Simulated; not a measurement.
# CrFe, PBEsol: a self-consistent calculation at fixed positions

Program: an electronic-structure code (development build), plane waves with its own PAW datasets. The cell is a known structure type with other elements put in, at an estimated volume. It was generated, and needn't be a real material.

## Input

Lengths are in Å, energies in eV and positions fractional. Keys for the starting density, mixing and convergence are left out.

```yaml
crystal:
  lattice:
    - [2.95971828, 0.0, 0.0]
    - [0.0, 2.95971828, 0.0]
    - [0.0, 0.0, 2.95971828]
  atoms:
    - { symbol: Cr, position: [0.0, 0.0, 0.0], spin: 2.06, spin_axis: [-0.39533, 0.49181, 0.77578] }
    - { symbol: Fe, position: [0.5, 0.5, 0.5], spin: 2.75, spin_axis: [0.41743, 0.84852, -0.32521] }
kpoints:
  mp_grid: { grid: [6, 6, 6], shift: [0.5, 0.5, 0.5] }
magnetization:
  noncollinear: true
  spin_orbit: false
scf:
  occupations: { method: fermi_dirac }
hamiltonian:
  pseudopotentials: { kind: paw }
  xc: pbesol
basis:
  ecutwfc: 420
```

## Result

The moments were held by a constraint that the input above leaves out: spin_locking {"lock_directions": true}.

- Free energy: -7797.3016 eV per cell, -3898.6508 eV per atom (its zero depends on the PAW datasets)
- Energy extrapolated to zero smearing: -7797.2487 eV per cell
- Valence electrons: 30
- k-points at the start of the run: 10
- Spin: spinor wavefunctions
- Total spin moment of the cell: about (0.5, 2.1, -0.1) μB

Electrons near each atom are the smooth valence density's integral over a sphere (radii in Å: Cr 1.40, Fe 1.40). The spheres may overlap, only waves up to 11 Å⁻¹ are summed, and the values aren't ionic charges. The spin moments are the program's own, under a smooth weight round each atom that overlaps its neighbours', so an atom can show some of a neighbour's spin and they needn't add up to the total.

| Atom | Electrons | Spin moment (x, y, z), μB |
|---|---|---|
| Cr 1 | 13.53 | -0.26, 0.34, 0.52 |
| Fe 2 | 15.80 | 0.82, 1.70, -0.63 |

Long-wave Fourier components of the smooth valence density, as the integral over the cell of the density times exp(-iG·r), in electrons:

| h k l | d, Å | Re | Im |
|---|---|---|---|
| 0 0 1 | 2.960 | -2.06 | 0.00 |
| 0 1 0 | 2.960 | -2.06 | 0.00 |
| 1 0 0 | 2.960 | -2.06 | 0.00 |
| 0 1 1 | 2.093 | 15.5 | 0.00 |
| 0 1 -1 | 2.093 | 15.5 | 0.00 |
| 1 0 1 | 2.093 | 15.5 | 0.00 |
| 1 0 -1 | 2.093 | 15.5 | 0.00 |
| 1 1 0 | 2.093 | 15.5 | 0.00 |
| 1 -1 0 | 2.093 | 15.5 | 0.00 |
| 1 1 1 | 1.709 | -1.62 | 0.00 |
| 1 1 -1 | 1.709 | -1.62 | 0.00 |
| 1 -1 1 | 1.709 | -1.62 | 0.00 |
| 1 -1 -1 | 1.709 | -1.62 | 0.00 |
| 0 0 2 | 1.480 | 10.1 | 0.00 |
